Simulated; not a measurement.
# I4F4O8, LDA: a self-consistent calculation at fixed positions

Program: an electronic-structure code (development build), plane waves with its own PAW datasets. The cell matches entry 4320644 of the Crystallography Open Database, at 0.978 times its volume per atom.

## Input

Lengths are in Å, energies in eV and positions fractional. Keys for the starting density, mixing and convergence are left out.

```yaml
crystal:
  lattice:
    - [5.402029, 0.0, 0.0]
    - [0.0, 5.625376, 0.0]
    - [0.0, 0.0, 7.633517]
  atoms:
    - { symbol: I, position: [0.20529, 0.6001, 0.16435] }
    - { symbol: I, position: [0.29471, 0.3999, 0.66435] }
    - { symbol: I, position: [0.70529, 0.8999, 0.83565] }
    - { symbol: I, position: [0.79471, 0.1001, 0.33565] }
    - { symbol: F, position: [0.3659, 0.3221, 0.0846] }
    - { symbol: F, position: [0.1341, 0.6779, 0.5846] }
    - { symbol: F, position: [0.8659, 0.1779, 0.9154] }
    - { symbol: F, position: [0.6341, 0.8221, 0.4154] }
    - { symbol: O, position: [0.9369, 0.4463, 0.2431] }
    - { symbol: O, position: [0.5631, 0.5537, 0.7431] }
    - { symbol: O, position: [0.4369, 0.0537, 0.7569] }
    - { symbol: O, position: [0.0631, 0.9463, 0.2569] }
    - { symbol: O, position: [0.1046, 0.6642, 0.9502] }
    - { symbol: O, position: [0.3954, 0.3358, 0.4502] }
    - { symbol: O, position: [0.6046, 0.8358, 0.0498] }
    - { symbol: O, position: [0.8954, 0.1642, 0.5498] }
kpoints:
  mp_grid: { grid: [4, 3, 3], shift: [0.0, 0.5, 0.5] }
magnetization:
  spin_polarized: false
scf:
  occupations: { method: fermi_dirac }
  lower_state_search: "off"
hamiltonian:
  pseudopotentials: { kind: paw }
  xc: lda
basis:
  ecutwfc: 420
```

## Result

- Free energy: -37019.8887 eV per cell, -2313.7430 eV per atom (its zero depends on the PAW datasets)
- Energy extrapolated to zero smearing: -37019.8887 eV per cell
- Valence electrons: 144
- k-points at the start of the run: 12
- Spin: not polarised

Electrons near each atom are the smooth valence density's integral over a sphere (radii in Å: I 1.40, F 0.96, O 0.95). The spheres may overlap, only waves up to 11 Å⁻¹ are summed, and the values aren't ionic charges.

| Atom | Electrons |
|---|---|
| I 1 | 16.03 |
| I 2 | 16.03 |
| I 3 | 16.03 |
| I 4 | 16.03 |
| F 5 | 6.71 |
| F 6 | 6.71 |
| F 7 | 6.71 |
| F 8 | 6.71 |
| O 9 | 5.75 |
| O 10 | 5.75 |
| O 11 | 5.75 |
| O 12 | 5.75 |
| O 13 | 5.74 |
| O 14 | 5.74 |
| O 15 | 5.74 |
| O 16 | 5.74 |

Long-wave Fourier components of the smooth valence density, as the integral over the cell of the density times exp(-iG·r), in electrons:

| h k l | d, Å | Re | Im |
|---|---|---|---|
| 0 1 1 | 4.529 | 0.00 | 12.9 |
| 0 1 -1 | 4.529 | 0.00 | 12.9 |
| 1 0 1 | 4.410 | 0.00 | -17.8 |
| 1 0 -1 | 4.410 | 0.00 | 17.8 |
| 1 1 0 | 3.896 | 0.00 | 43.2 |
| 1 -1 0 | 3.896 | 0.00 | 43.2 |
| 0 0 2 | 3.817 | -14.0 | 0.00 |
| 1 1 1 | 3.470 | -7.36 | -12.7 |
| 1 1 -1 | 3.470 | -7.36 | 12.7 |
| 1 -1 1 | 3.470 | -7.36 | 12.7 |
| 1 -1 -1 | 3.470 | -7.36 | -12.7 |
| 0 1 2 | 3.158 | 0.00 | 33.5 |
| 0 1 -2 | 3.158 | 0.00 | -33.5 |
| 1 0 2 | 3.117 | -41.3 | 0.00 |

This state isn't known to be the ground state.
